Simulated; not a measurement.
# Ca2Cl2F, revPBE: a self-consistent calculation at fixed positions

Program: an electronic-structure code (development build), plane waves with its own PAW datasets. The cell is a crystal's, with a point defect. It was generated, and needn't be a real material.

## Input

Lengths are in Å, energies in eV and positions fractional. Keys for the starting density, mixing and convergence are left out.

```yaml
crystal:
  lattice:
    - [3.774335, -0.002177, 0.092341]
    - [-0.002177, 3.917251, -0.028225]
    - [0.16168, -0.049418, 7.279967]
  atoms:
    - { symbol: Ca, position: [0.21419, 0.24026, 0.19145] }
    - { symbol: Ca, position: [0.760483, 0.754222, 0.807352] }
    - { symbol: Cl, position: [0.24693, 0.272324, 0.655937] }
    - { symbol: Cl, position: [0.733272, 0.746907, 0.366227] }
    - { symbol: F, position: [0.236369, 0.720648, 0.0022] }
kpoints:
  mp_grid: { grid: [5, 5, 3], shift: [0.5, 0.0, 0.0] }
magnetization:
  spin_polarized: false
scf:
  occupations: { method: fermi_dirac, width: 0.1254 }
  lower_state_search: "off"
hamiltonian:
  pseudopotentials: { kind: paw }
  xc: revpbe
basis:
  ecutwfc: 420
```

## Result

- Free energy: -6623.4960 eV per cell, -1324.6992 eV per atom (its zero depends on the PAW datasets)
- Energy extrapolated to zero smearing: -6623.4316 eV per cell
- Valence electrons: 41
- k-points at the start of the run: 38
- Spin: not polarised

Electrons near each atom are the smooth valence density's integral over a sphere (radii in Å: Ca 1.40, Cl 1.28, F 0.96). The spheres may overlap, only waves up to 11 Å⁻¹ are summed, and the values aren't ionic charges.

| Atom | Electrons |
|---|---|
| Ca 1 | 8.39 |
| Ca 2 | 8.41 |
| Cl 3 | 6.27 |
| Cl 4 | 6.25 |
| F 5 | 6.73 |

Long-wave Fourier components of the smooth valence density, as its integral over the cell times exp(-iG·r), in electrons:

| h k l | d, Å | Re | Im |
|---|---|---|---|
| 0 0 1 | 7.273 | 5.31 | 0.46 |
| 0 1 0 | 3.917 | -1.30 | 5.98 |
| 1 0 0 | 3.771 | 2.05 | -5.78 |
| 0 0 2 | 3.637 | -5.77 | 0.06 |
| 0 1 -1 | 3.469 | 4.40 | 5.81 |
| 0 1 1 | 3.429 | -5.37 | 4.52 |
| 1 0 1 | 3.414 | -3.48 | -6.69 |
| 1 0 -1 | 3.286 | 6.16 | -5.57 |
| 1 -1 0 | 2.718 | 11.0 | 1.89 |
| 1 1 0 | 2.716 | -11.0 | 0.43 |
| 0 1 -2 | 2.684 | 11.2 | 5.55 |
| 1 0 2 | 2.681 | -13.2 | -5.37 |
| 0 1 2 | 2.647 | -13.2 | 5.95 |
| 1 -1 1 | 2.583 | -4.17 | 0.70 |

This state isn't known to be the ground state.
